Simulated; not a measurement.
# CdTlSe2, PBE: a self-consistent calculation at fixed positions

Program: an electronic-structure code (development build), plane waves with its own PAW datasets. The cell is a known structure type with other elements put in, at an estimated volume. It was generated, and needn't be a real material.

## Input

Lengths are in Å, energies in eV and positions fractional. Keys for the starting density, mixing and convergence are left out.

```yaml
crystal:
  lattice:
    - [1.860752, 3.222915, 0.0]
    - [-1.860752, 3.222915, 0.0]
    - [0.0, 0.0, 6.952934]
  atoms:
    - { symbol: Cd, position: [0.0, 0.0, 0.0] }
    - { symbol: Tl, position: [0.0, 0.0, 0.5] }
    - { symbol: Se, position: [0.3333, 0.3334, 0.245] }
    - { symbol: Se, position: [0.6667, 0.6666, 0.755] }
kpoints:
  mp_grid: { grid: [6, 6, 3], shift: [0.0, 0.0, 0.5] }
magnetization:
  spin_polarized: false
scf:
  occupations: { method: cold, width: 0.0149 }
  lower_state_search: "off"
hamiltonian:
  pseudopotentials: { kind: paw }
  xc: pbe
basis:
  ecutwfc: 420
```

## Result

- Free energy: -30636.9629 eV per cell, -7659.2407 eV per atom (its zero depends on the PAW datasets)
- Energy extrapolated to zero smearing: -30636.9627 eV per cell
- Valence electrons: 65
- k-points at the start of the run: 34
- Spin: not polarised

Electrons near each atom are the smooth valence density's integral over a sphere (radii in Å: Cd 1.40, Tl 1.40, Se 1.40). The spheres may overlap, only waves up to 11 Å⁻¹ are summed, and the values aren't ionic charges.

| Atom | Electrons |
|---|---|
| Cd 1 | 18.76 |
| Tl 2 | 11.38 |
| Se 3 | 15.16 |
| Se 4 | 15.16 |

Long-wave Fourier components of the smooth valence density, as its integral over the cell times exp(-iG·r), in electrons:

| h k l | d, Å | Re | Im |
|---|---|---|---|
| 0 0 1 | 6.953 | 7.94 | 0.00 |
| 0 0 2 | 3.477 | -1.21 | 0.00 |
| 0 1 0 | 3.223 | 10.1 | 0.00 |
| 1 0 0 | 3.223 | 10.1 | 0.00 |
| 1 1 0 | 3.223 | 10.1 | 0.00 |
| 0 1 1 | 2.924 | -12.4 | 0.00 |
| 0 1 -1 | 2.924 | 24.7 | 0.00 |
| 1 0 1 | 2.924 | -12.4 | 0.00 |
| 1 0 -1 | 2.924 | 24.7 | 0.00 |
| 1 1 1 | 2.924 | 24.7 | 0.00 |
| 1 1 -1 | 2.924 | -12.4 | 0.00 |
| 0 1 2 | 2.364 | 24.3 | 0.00 |
| 0 1 -2 | 2.364 | 26.3 | 0.00 |
| 1 0 2 | 2.364 | 24.3 | 0.00 |

This state isn't known to be the ground state.
